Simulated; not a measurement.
# Ag2Sm2, PBE +U: a self-consistent calculation at fixed positions

Program: an electronic-structure code (development build), plane waves with its own PAW datasets. The cell matches entry 1509544 of the Crystallography Open Database, at 0.997 times its volume per atom.

## Input

Lengths are in Å, energies in eV and positions fractional. Keys for the starting density, mixing and convergence are left out.

```yaml
crystal:
  lattice:
    - [3.66963444, 3.66963444, 0.0]
    - [3.66963444, -3.66963444, 0.0]
    - [0.0, 0.0, 3.66963444]
  atoms:
    - { symbol: Ag, position: [0.0, 0.0, 0.0] }
    - { symbol: Ag, position: [0.5, 0.5, 0.0] }
    - { symbol: Sm, position: [0.0, 0.5, 0.5] }
    - { symbol: Sm, position: [0.5, 0.0, 0.5] }
kpoints:
  mp_grid: { grid: [4, 4, 5], shift: [0.0, 0.0, 0.0] }
magnetization:
  spin_polarized: true
scf:
  occupations: { method: fermi_dirac, width: 0.0519 }
hamiltonian:
  pseudopotentials: { kind: paw }
  xc: pbe
  hubbard:
    projectors: all-electron-ortho-atomic
    sites: [{ species: Sm, l: f, u_eff: 2.55 }]
basis:
  ecutwfc: 420
```

## Result

- Free energy: -31670.3882 eV per cell, -7917.5971 eV per atom (its zero depends on the PAW datasets)
- Energy extrapolated to zero smearing: -31670.3749 eV per cell
- Valence electrons: 70
- k-points at the start of the run: 18
- Spin: collinear
- Total spin moment of the cell: about 12.2 μB

Electrons near each atom are the smooth valence density's integral over a sphere (radii in Å: Ag 1.40, Sm 1.40). The spheres may overlap, only waves up to 11 Å⁻¹ are summed, and the values aren't ionic charges. The spin moments are the program's own, from other spheres that don't overlap.

| Atom | Electrons | Spin moment, μB |
|---|---|---|
| Ag 1 | 18.13 | 0.04 |
| Ag 2 | 18.13 | 0.04 |
| Sm 3 | 13.83 | 5.81 |
| Sm 4 | 13.83 | 5.81 |

Long-wave Fourier components of the smooth valence density, as its integral over the cell times exp(-iG·r), in electrons:

| h k l | d, Å | Re | Im |
|---|---|---|---|
| 0 0 1 | 3.670 | 7.96 | 0.00 |
| 1 1 0 | 3.670 | 7.95 | 0.00 |
| 1 -1 0 | 3.670 | 7.95 | 0.00 |
| 0 2 0 | 2.595 | 37.5 | 0.00 |
| 1 1 1 | 2.595 | 37.5 | 0.00 |
| 1 1 -1 | 2.595 | 37.5 | 0.00 |
| 1 -1 1 | 2.595 | 37.5 | 0.00 |
| 1 -1 -1 | 2.595 | 37.5 | 0.00 |
| 2 0 0 | 2.595 | 37.5 | 0.00 |
| 0 2 1 | 2.119 | 6.22 | 0.00 |
| 0 2 -1 | 2.119 | 6.22 | 0.00 |
| 2 0 1 | 2.119 | 6.22 | 0.00 |
| 2 0 -1 | 2.119 | 6.22 | 0.00 |
| 0 0 2 | 1.835 | 23.6 | 0.00 |

This state isn't known to be the ground state. An open f shell has many self-consistent states, and a run often ends in a higher one.
